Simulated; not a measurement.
# Ag2LaIn, PBE: a self-consistent calculation at fixed positions

Program: an electronic-structure code (development build), plane waves with its own PAW datasets. The cell is a crystal's, with a point defect. It was generated, and needn't be a real material.

## Input

Lengths are in Å, energies in eV and positions fractional. Keys for the starting density, mixing and convergence are left out.

```yaml
crystal:
  lattice:
    - [0.011685, 3.563601, 3.587636]
    - [3.537088, -0.005728, 3.605049]
    - [3.534233, 3.578158, -0.002872]
  atoms:
    - { symbol: Ag, position: [0.219658, 0.26333, 0.252649] }
    - { symbol: Ag, position: [0.778978, 0.730972, 0.761717] }
    - { symbol: La, position: [0.004085, 0.965859, 0.007285] }
    - { symbol: In, position: [0.525191, 0.482176, 0.501428] }
kpoints:
  mp_grid: { grid: [5, 4, 5], shift: [0.5, 0.0, 0.5] }
magnetization:
  spin_polarized: false
scf:
  occupations: { method: fermi_dirac }
  lower_state_search: "off"
hamiltonian:
  pseudopotentials: { kind: paw }
  xc: pbe
basis:
  ecutwfc: 420
```

## Result

- Free energy: -27030.3519 eV per cell, -6757.5880 eV per atom (its zero depends on the PAW datasets)
- Energy extrapolated to zero smearing: -27030.3219 eV per cell
- Valence electrons: 62
- k-points at the start of the run: 51
- Spin: not polarised

Electrons near each atom are the smooth valence density's integral over a sphere (radii in Å: Ag 1.40, La 1.40, In 1.40). The spheres may overlap, only waves up to 11 Å⁻¹ are summed, and the values aren't ionic charges.

| Atom | Electrons |
|---|---|
| Ag 1 | 18.13 |
| Ag 2 | 18.12 |
| La 3 | 8.28 |
| In 4 | 11.46 |

Long-wave Fourier components of the smooth valence density, as the integral over the cell of the density times exp(-iG·r), in electrons:

| h k l | d, Å | Re | Im |
|---|---|---|---|
| 0 1 0 | 4.128 | -6.52 | 0.20 |
| 0 0 1 | 4.124 | -2.51 | -0.23 |
| 1 1 1 | 4.120 | -6.83 | 1.49 |
| 1 0 0 | 4.102 | 2.34 | 1.36 |
| 1 1 0 | 3.598 | -14.4 | -0.03 |
| 1 0 1 | 3.574 | -13.8 | -0.69 |
| 0 1 1 | 3.530 | -14.4 | 2.52 |
| 0 1 -1 | 2.543 | 30.8 | 2.86 |
| 2 1 1 | 2.528 | 29.9 | -1.41 |
| 1 2 1 | 2.525 | 30.7 | 1.19 |
| 1 0 -1 | 2.514 | 30.4 | 0.18 |
| 1 1 2 | 2.514 | 30.5 | -1.61 |
| 1 -1 0 | 2.508 | 29.5 | -2.60 |
| 1 2 0 | 2.170 | -3.24 | 0.41 |

This state isn't known to be the ground state.
